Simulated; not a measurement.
# MnF3Cl, a composed functional: a self-consistent calculation at fixed positions

Program: an electronic-structure code (development build), plane waves with its own PAW datasets. The system is an isolated atom, molecule or cluster in a periodic box.

## Input

Lengths are in Å, energies in eV and positions fractional. Keys for the starting density, mixing and convergence are left out.

```yaml
crystal:
  lattice:
    - [14.234829, 0.0, 0.0]
    - [0.0, 14.234829, 0.0]
    - [0.0, 0.0, 14.234829]
  atoms:
    - { symbol: Mn, position: [0.5, 0.5, 0.5] }
    - { symbol: F, position: [0.57989326, 0.57989326, 0.57989326] }
    - { symbol: F, position: [0.57989326, 0.42010674, 0.42010674] }
    - { symbol: F, position: [0.42010674, 0.57989326, 0.42010674] }
    - { symbol: Cl, position: [0.402138012, 0.402138012, 0.597861988] }
kpoints:
  mp_grid: { grid: [1, 1, 1], shift: [0.0, 0.0, 0.0] }
magnetization:
  spin_polarized: false
scf:
  occupations: { method: cold, width: 0.0198 }
  lower_state_search: "off"
hamiltonian:
  pseudopotentials: { kind: paw }
  xc: { exchange: r2scan, correlation: pbe }
basis:
  ecutwfc: 500
```

## Result

- Free energy: -7412.2980 eV per cell, -1482.4596 eV per atom (its zero depends on the PAW datasets)
- Energy extrapolated to zero smearing: -7412.2957 eV per cell
- Valence electrons: 43
- k-points at the start of the run: 1
- Spin: not polarised

Electrons near each atom are the smooth valence density's integral over a sphere (radii in Å: Mn 1.40, F 0.96, Cl 1.28). The spheres may overlap, only waves up to 11 Å⁻¹ are summed, and the values aren't ionic charges.

| Atom | Electrons |
|---|---|
| Mn 1 | 14.09 |
| F 2 | 6.59 |
| F 3 | 6.59 |
| F 4 | 6.59 |
| Cl 5 | 6.04 |

Long-wave Fourier components of the smooth valence density, as its integral over the cell times exp(-iG·r), in electrons:

| h k l | d, Å | Re | Im |
|---|---|---|---|
| 0 0 1 | 14.235 | -38.3 | 0.51 |
| 0 1 0 | 14.235 | -38.3 | -0.51 |
| 1 0 0 | 14.235 | -38.3 | -0.51 |
| 0 1 1 | 10.066 | 34.9 | 0.00 |
| 0 1 -1 | 10.066 | 33.8 | 0.32 |
| 1 0 1 | 10.066 | 34.9 | 0.00 |
| 1 0 -1 | 10.066 | 33.8 | 0.32 |
| 1 1 0 | 10.066 | 33.8 | 0.32 |
| 1 -1 0 | 10.066 | 34.9 | 0.00 |
| 1 1 1 | 8.219 | -31.4 | -3.45 |
| 1 1 -1 | 8.219 | -30.1 | 3.78 |
| 1 -1 1 | 8.219 | -31.4 | 3.45 |
| 1 -1 -1 | 8.219 | -31.4 | -3.45 |
| 0 0 2 | 7.117 | 26.4 | -0.08 |

This state isn't known to be the ground state.
